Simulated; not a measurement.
# C6Lu6, PBE with spin-orbit coupling: a self-consistent calculation at fixed positions

Program: an electronic-structure code (development build), plane waves with its own PAW datasets. The cell is a known structure type with other elements put in, at an estimated volume. It was generated, and needn't be a real material.

## Input

Lengths are in Å, energies in eV and positions fractional. Keys for the starting density, mixing and convergence are left out.

```yaml
crystal:
  lattice:
    - [1.833726, 3.176104, 0.0]
    - [-1.833726, 3.176104, 0.0]
    - [0.0, 0.0, 16.002412]
  atoms:
    - { symbol: C, position: [0.0, 0.0, 0.0688] }
    - { symbol: C, position: [0.0, 0.0, 0.5688] }
    - { symbol: C, position: [0.0, 0.0, 0.4312] }
    - { symbol: C, position: [0.0, 0.0, 0.9312] }
    - { symbol: Lu, position: [0.3333, 0.3334, 0.1078] }
    - { symbol: Lu, position: [0.6666, 0.6667, 0.6078] }
    - { symbol: Lu, position: [0.3333, 0.3334, 0.3922] }
    - { symbol: Lu, position: [0.6667, 0.6667, 0.8922] }
    - { symbol: Lu, position: [0.3333, 0.3334, 0.75] }
    - { symbol: Lu, position: [0.6666, 0.6667, 0.25] }
    - { symbol: C, position: [0.3333, 0.3334, 0.25] }
    - { symbol: C, position: [0.6666, 0.6667, 0.75] }
kpoints:
  mp_grid: { grid: [6, 6, 2], shift: [0.0, 0.0, 0.0] }
magnetization:
  noncollinear: true
  spin_orbit: true
scf:
  occupations: { method: fermi_dirac }
hamiltonian:
  pseudopotentials: { kind: paw_fr }
  xc: pbe
basis:
  ecutwfc: 420
```

## Result

- Free energy: -89995.5511 eV per cell, -7499.6293 eV per atom (its zero depends on the PAW datasets)
- Energy extrapolated to zero smearing: -89995.4623 eV per cell
- Valence electrons: 174
- k-points at the start of the run: 40
- Spin: spinor wavefunctions, with every site's spin moment under 0.01 μB

Electrons near each atom are the smooth valence density's integral over a sphere (radii in Å: C 1.06, Lu 1.40). The spheres may overlap, only waves up to 11 Å⁻¹ are summed, and the values aren't ionic charges.

| Atom | Electrons |
|---|---|
| C 1 | 3.63 |
| C 2 | 3.63 |
| C 3 | 3.63 |
| C 4 | 3.63 |
| Lu 5 | 23.40 |
| Lu 6 | 23.40 |
| Lu 7 | 23.40 |
| Lu 8 | 23.40 |
| Lu 9 | 23.52 |
| Lu 10 | 23.52 |
| C 11 | 4.10 |
| C 12 | 4.10 |

Long-wave Fourier components of the smooth valence density, as its integral over the cell times exp(-iG·r), in electrons:

| h k l | d, Å | Re | Im |
|---|---|---|---|
| 0 0 2 | 8.001 | -24.6 | 0.00 |
| 0 0 4 | 4.001 | -28.1 | 0.00 |
| 0 1 0 | 3.176 | -45.9 | 0.02 |
| 1 0 0 | 3.176 | -45.8 | -0.01 |
| 1 1 0 | 3.176 | -45.8 | 0.01 |
| 0 1 1 | 3.115 | -12.5 | 0.00 |
| 0 1 -1 | 3.115 | 12.5 | 0.00 |
| 1 0 1 | 3.115 | -12.5 | 0.01 |
| 1 0 -1 | 3.115 | 12.5 | 0.00 |
| 1 1 1 | 3.115 | 12.5 | 0.00 |
| 1 1 -1 | 3.115 | -12.5 | 0.01 |
| 0 1 2 | 2.952 | 18.2 | 0.00 |
| 0 1 -2 | 2.952 | 18.2 | 0.00 |
| 1 0 2 | 2.952 | 18.2 | 0.01 |

This state isn't known to be the ground state.
